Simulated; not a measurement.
# PbPt3, r2SCAN: a self-consistent calculation at fixed positions

Program: an electronic-structure code (development build), plane waves with its own PAW datasets. The cell is strained, with displaced atoms. It was generated, and needn't be a real material.

## Input

Lengths are in Å, energies in eV and positions fractional. Keys for the starting density, mixing and convergence are left out.

```yaml
crystal:
  lattice:
    - [4.104824, -0.052645, 0.039969]
    - [-0.052645, 4.129209, -0.000835]
    - [0.039969, -0.000835, 4.080189]
  atoms:
    - { symbol: Pb, position: [0.024051, 0.015015, 0.056995] }
    - { symbol: Pt, position: [0.928318, 0.509869, 0.559694] }
    - { symbol: Pt, position: [0.486959, 0.004491, 0.479238] }
    - { symbol: Pt, position: [0.527386, 0.534767, 0.990765] }
kpoints:
  mp_grid: { grid: [5, 4, 5], shift: [0.0, 0.0, 0.5] }
magnetization:
  spin_polarized: false
scf:
  occupations: { method: fermi_dirac, width: 0.0254 }
  lower_state_search: "off"
hamiltonian:
  pseudopotentials: { kind: paw }
  xc: r2scan
basis:
  ecutwfc: 500
```

## Result

- Free energy: -49530.7256 eV per cell, -12382.6814 eV per atom (its zero depends on the PAW datasets)
- Energy extrapolated to zero smearing: -49530.7244 eV per cell
- Valence electrons: 68
- k-points at the start of the run: 51
- Spin: not polarised

Electrons near each atom are the smooth valence density's integral over a sphere (radii in Å: Pb 1.40, Pt 1.40). The spheres may overlap, only waves up to 11 Å⁻¹ are summed, and the values aren't ionic charges.

| Atom | Electrons |
|---|---|
| Pb 1 | 12.20 |
| Pt 2 | 17.15 |
| Pt 3 | 17.09 |
| Pt 4 | 17.16 |

Long-wave Fourier components of the smooth valence density, as its integral over the cell times exp(-iG·r), in electrons:

| h k l | d, Å | Re | Im |
|---|---|---|---|
| 0 1 0 | 4.128 | -3.65 | 2.51 |
| 1 0 0 | 4.103 | -5.18 | 5.68 |
| 0 0 1 | 4.080 | -3.52 | 0.60 |
| 1 -1 0 | 2.948 | -1.97 | -6.37 |
| 1 0 1 | 2.922 | -4.40 | -0.84 |
| 0 1 -1 | 2.902 | -3.57 | 9.73 |
| 0 1 1 | 2.902 | -4.88 | -7.04 |
| 1 1 0 | 2.874 | -3.54 | -10.3 |
| 1 0 -1 | 2.865 | 0.14 | -4.35 |
| 1 -1 1 | 2.406 | 30.3 | 1.79 |
| 1 -1 -1 | 2.374 | 27.3 | 7.87 |
| 1 1 1 | 2.365 | 28.9 | -4.22 |
| 1 1 -1 | 2.334 | 26.8 | 2.08 |
| 0 2 0 | 2.064 | 24.0 | -4.92 |

This state isn't known to be the ground state.
